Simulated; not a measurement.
# GeBaAg2Se4S, PBEsol: a self-consistent calculation at fixed positions

Program: an electronic-structure code (development build), plane waves with its own PAW datasets. The cell is a crystal's, with a point defect. It was generated, and needn't be a real material.

## Input

Lengths are in Å, energies in eV and positions fractional. Keys for the starting density, mixing and convergence are left out.

```yaml
crystal:
  lattice:
    - [-3.684883, 3.695312, 4.441512]
    - [3.28515, -3.644683, 4.055103]
    - [3.845013, 3.800294, -4.396956]
  atoms:
    - { symbol: Ge, position: [0.526526, 0.508455, 0.061116] }
    - { symbol: Ba, position: [0.979477, 0.00896, 0.005138] }
    - { symbol: Ag, position: [0.678761, 0.196553, 0.505048] }
    - { symbol: Ag, position: [0.264159, 0.754316, 0.458542] }
    - { symbol: Se, position: [0.854724, 0.892087, 0.37478] }
    - { symbol: Se, position: [0.411717, 0.41234, 0.576522] }
    - { symbol: Se, position: [0.156458, 0.518238, 0.012176] }
    - { symbol: Se, position: [0.487614, 0.15276, 0.993545] }
    - { symbol: S, position: [0.450593, 0.866883, 0.991448] }
kpoints:
  mp_grid: { grid: [3, 4, 4], shift: [0.0, 0.0, 0.0] }
magnetization:
  spin_polarized: false
scf:
  occupations: { method: gaussian, width: 0.0593 }
  lower_state_search: "off"
hamiltonian:
  pseudopotentials: { kind: paw }
  xc: pbesol
total_charge: -2
basis:
  ecutwfc: 420
```

## Result

- Free energy: -47721.0152 eV per cell, -5302.3350 eV per atom (its zero depends on the PAW datasets)
- Energy extrapolated to zero smearing: -47721.0152 eV per cell
- Valence electrons: 134
- k-points at the start of the run: 26
- Spin: not polarised

Electrons near each atom are the smooth valence density's integral over a sphere (radii in Å: Ge 1.40, Ba 1.40, Ag 1.40, Se 1.40, S 1.32). The spheres may overlap, only waves up to 11 Å⁻¹ are summed, and the values aren't ionic charges.

| Atom | Electrons |
|---|---|
| Ge 1 | 13.59 |
| Ba 2 | 7.41 |
| Ag 3 | 18.17 |
| Ag 4 | 18.07 |
| Se 5 | 15.25 |
| Se 6 | 15.08 |
| Se 7 | 15.21 |
| Se 8 | 16.29 |
| S 9 | 6.29 |

Long-wave Fourier components of the smooth valence density, as its integral over the cell times exp(-iG·r), in electrons:

| h k l | d, Å | Re | Im |
|---|---|---|---|
| 1 0 -1 | 5.715 | -8.47 | -3.10 |
| 1 0 0 | 5.652 | -28.2 | -9.39 |
| 0 1 -1 | 5.569 | -25.5 | 1.15 |
| 0 0 1 | 5.270 | -4.31 | -12.1 |
| 0 1 0 | 5.202 | -3.56 | -3.85 |
| 1 -1 0 | 5.043 | -6.68 | 3.21 |
| 1 1 -1 | 4.234 | -33.4 | -7.64 |
| 1 -1 1 | 3.745 | 8.99 | -4.48 |
| 1 -1 -1 | 3.551 | 2.98 | 2.36 |
| 1 1 -2 | 3.402 | 24.0 | 35.0 |
| 2 0 -1 | 3.374 | 39.6 | -23.2 |
| 1 1 0 | 3.208 | 27.3 | 43.7 |
| 0 1 -2 | 3.169 | 11.1 | -35.6 |
| 1 0 -2 | 3.132 | -16.5 | -30.9 |

This state isn't known to be the ground state.
